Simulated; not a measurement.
# EuNi2As2, a composed functional: a self-consistent calculation at fixed positions

Program: an electronic-structure code (development build), plane waves with its own PAW datasets. The cell is a known structure type with other elements put in, at an estimated volume. It was generated, and needn't be a real material.

## Input

Lengths are in Å, energies in eV and positions fractional. Keys for the starting density, mixing and convergence are left out.

```yaml
crystal:
  lattice:
    - [0.0, 3.975405, 0.0]
    - [3.975405, 0.0, 0.0]
    - [1.987703, 1.987703, -5.823984]
  atoms:
    - { symbol: Eu, position: [0.0, 0.0, 0.0] }
    - { symbol: Ni, position: [0.75, 0.25, 0.5] }
    - { symbol: Ni, position: [0.25, 0.75, 0.5] }
    - { symbol: As, position: [0.36109, 0.36109, 0.27782] }
    - { symbol: As, position: [0.63891, 0.63891, 0.72218] }
kpoints:
  mp_grid: { grid: [5, 5, 3], shift: [0.0, 0.0, 0.5] }
magnetization:
  spin_polarized: false
scf:
  occupations: { method: fermi_dirac }
  lower_state_search: "off"
hamiltonian:
  pseudopotentials: { kind: paw }
  xc:
    exchange: { pbe: { weight: 1.0, kappa: 0.513, mu: 0.1708 } }
    correlation: pbe
basis:
  ecutwfc: 420
```

## Result

- Free energy: -29988.3550 eV per cell, -5997.6710 eV per atom (its zero depends on the PAW datasets)
- Energy extrapolated to zero smearing: -29987.8898 eV per cell
- Valence electrons: 83
- k-points at the start of the run: 24
- Spin: not polarised

Electrons near each atom are the smooth valence density's integral over a sphere (radii in Å: Eu 1.40, Ni 1.38, As 1.40). The spheres may overlap, only waves up to 11 Å⁻¹ are summed, and the values aren't ionic charges.

| Atom | Electrons |
|---|---|
| Eu 1 | 14.67 |
| Ni 2 | 17.78 |
| Ni 3 | 17.78 |
| As 4 | 14.25 |
| As 5 | 14.25 |

Long-wave Fourier components of the smooth valence density, as its integral over the cell times exp(-iG·r), in electrons:

| h k l | d, Å | Re | Im |
|---|---|---|---|
| 0 0 1 | 5.824 | -23.6 | 0.00 |
| 0 1 0 | 3.762 | -3.27 | 0.00 |
| 1 0 0 | 3.762 | -3.27 | 0.00 |
| 0 1 1 | 3.762 | -3.27 | 0.00 |
| 1 0 1 | 3.762 | -3.27 | 0.00 |
| 0 0 2 | 2.912 | 17.6 | 0.00 |
| 1 -1 0 | 2.811 | 1.88 | 0.00 |
| 1 1 1 | 2.811 | 1.88 | 0.00 |
| 0 1 -1 | 2.778 | 25.4 | 0.00 |
| 1 0 -1 | 2.778 | 25.4 | 0.00 |
| 0 1 2 | 2.778 | 25.4 | 0.00 |
| 1 0 2 | 2.778 | 25.4 | 0.00 |
| 1 1 0 | 2.532 | 29.8 | 0.00 |
| 1 1 2 | 2.532 | 29.8 | 0.00 |

This state isn't known to be the ground state.
